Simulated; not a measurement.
# Pt6Hf2Si8, r2SCAN: a self-consistent calculation at fixed positions

Program: an electronic-structure code (development build), plane waves with its own PAW datasets. The cell is a known structure type with other elements put in, then strained and with its atoms displaced. It was generated, and needn't be a real material.

## Input

Lengths are in Å, energies in eV and positions fractional. Keys for the starting density, mixing and convergence are left out.

```yaml
crystal:
  lattice:
    - [8.593316, -0.017841, -0.087474]
    - [-4.312109, 7.487676, -0.053758]
    - [-0.040411, -0.052008, 3.844777]
  atoms:
    - { symbol: Pt, position: [0.084007, 0.33351, 0.219653] }
    - { symbol: Pt, position: [0.73525, 0.066488, 0.73697] }
    - { symbol: Pt, position: [0.680577, 0.738714, 0.239227] }
    - { symbol: Pt, position: [0.938668, 0.685048, 0.731561] }
    - { symbol: Pt, position: [0.252961, 0.931899, 0.268121] }
    - { symbol: Pt, position: [0.329445, 0.241678, 0.773027] }
    - { symbol: Hf, position: [0.326019, 0.651979, 0.783166] }
    - { symbol: Hf, position: [0.66956, 0.337424, 0.236721] }
    - { symbol: Si, position: [0.999109, 0.998193, 0.983428] }
    - { symbol: Si, position: [0.985635, 0.008068, 0.474713] }
    - { symbol: Si, position: [0.406233, 0.429843, 0.261377] }
    - { symbol: Si, position: [0.93667, 0.37067, 0.740331] }
    - { symbol: Si, position: [0.566065, 0.946795, 0.2438] }
    - { symbol: Si, position: [0.602175, 0.553203, 0.742954] }
    - { symbol: Si, position: [0.042192, 0.623458, 0.233455] }
    - { symbol: Si, position: [0.451855, 0.040042, 0.750221] }
kpoints:
  mp_grid: { grid: [3, 3, 5], shift: [0.0, 0.5, 0.0] }
magnetization:
  spin_polarized: false
scf:
  occupations: { method: fermi_dirac, width: 0.0212 }
  lower_state_search: "off"
hamiltonian:
  pseudopotentials: { kind: paw }
  xc: r2scan
basis:
  ecutwfc: 500
```

## Result

- Free energy: -111802.0054 eV per cell, -6987.6253 eV per atom (its zero depends on the PAW datasets)
- Energy extrapolated to zero smearing: -111801.9984 eV per cell
- Valence electrons: 192
- k-points at the start of the run: 23
- Spin: not polarised

Electrons near each atom are the smooth valence density's integral over a sphere (radii in Å: Pt 1.40, Hf 1.40, Si 1.40). The spheres may overlap, only waves up to 11 Å⁻¹ are summed, and the values aren't ionic charges.

| Atom | Electrons |
|---|---|
| Pt 1 | 17.24 |
| Pt 2 | 17.51 |
| Pt 3 | 17.31 |
| Pt 4 | 17.32 |
| Pt 5 | 17.25 |
| Pt 6 | 17.28 |
| Hf 7 | 23.81 |
| Hf 8 | 23.92 |
| Si 9 | 4.32 |
| Si 10 | 4.32 |
| Si 11 | 4.07 |
| Si 12 | 3.90 |
| Si 13 | 4.07 |
| Si 14 | 4.04 |
| Si 15 | 4.06 |
| Si 16 | 4.09 |

Long-wave Fourier components of the smooth valence density, as its integral over the cell times exp(-iG·r), in electrons:

| h k l | d, Å | Re | Im |
|---|---|---|---|
| 0 1 0 | 7.477 | -9.32 | -0.18 |
| 1 -1 0 | 7.464 | -7.09 | -2.64 |
| 1 0 0 | 7.435 | -8.58 | -0.82 |
| 1 -2 0 | 4.320 | 5.85 | -4.42 |
| 1 1 0 | 4.303 | 5.34 | 4.57 |
| 2 -1 0 | 4.296 | 7.20 | -0.15 |
| 0 0 1 | 3.843 | 6.98 | -0.42 |
| 0 2 0 | 3.738 | -30.3 | -1.77 |
| 2 -2 0 | 3.732 | -37.0 | -2.30 |
| 2 0 0 | 3.717 | -36.9 | -3.45 |
| 1 0 -1 | 3.458 | -20.8 | -4.19 |
| 0 1 -1 | 3.456 | 10.9 | -4.11 |
| 1 -1 -1 | 3.424 | 18.8 | 6.96 |
| 1 -1 1 | 3.410 | -17.7 | 3.60 |

This state isn't known to be the ground state.
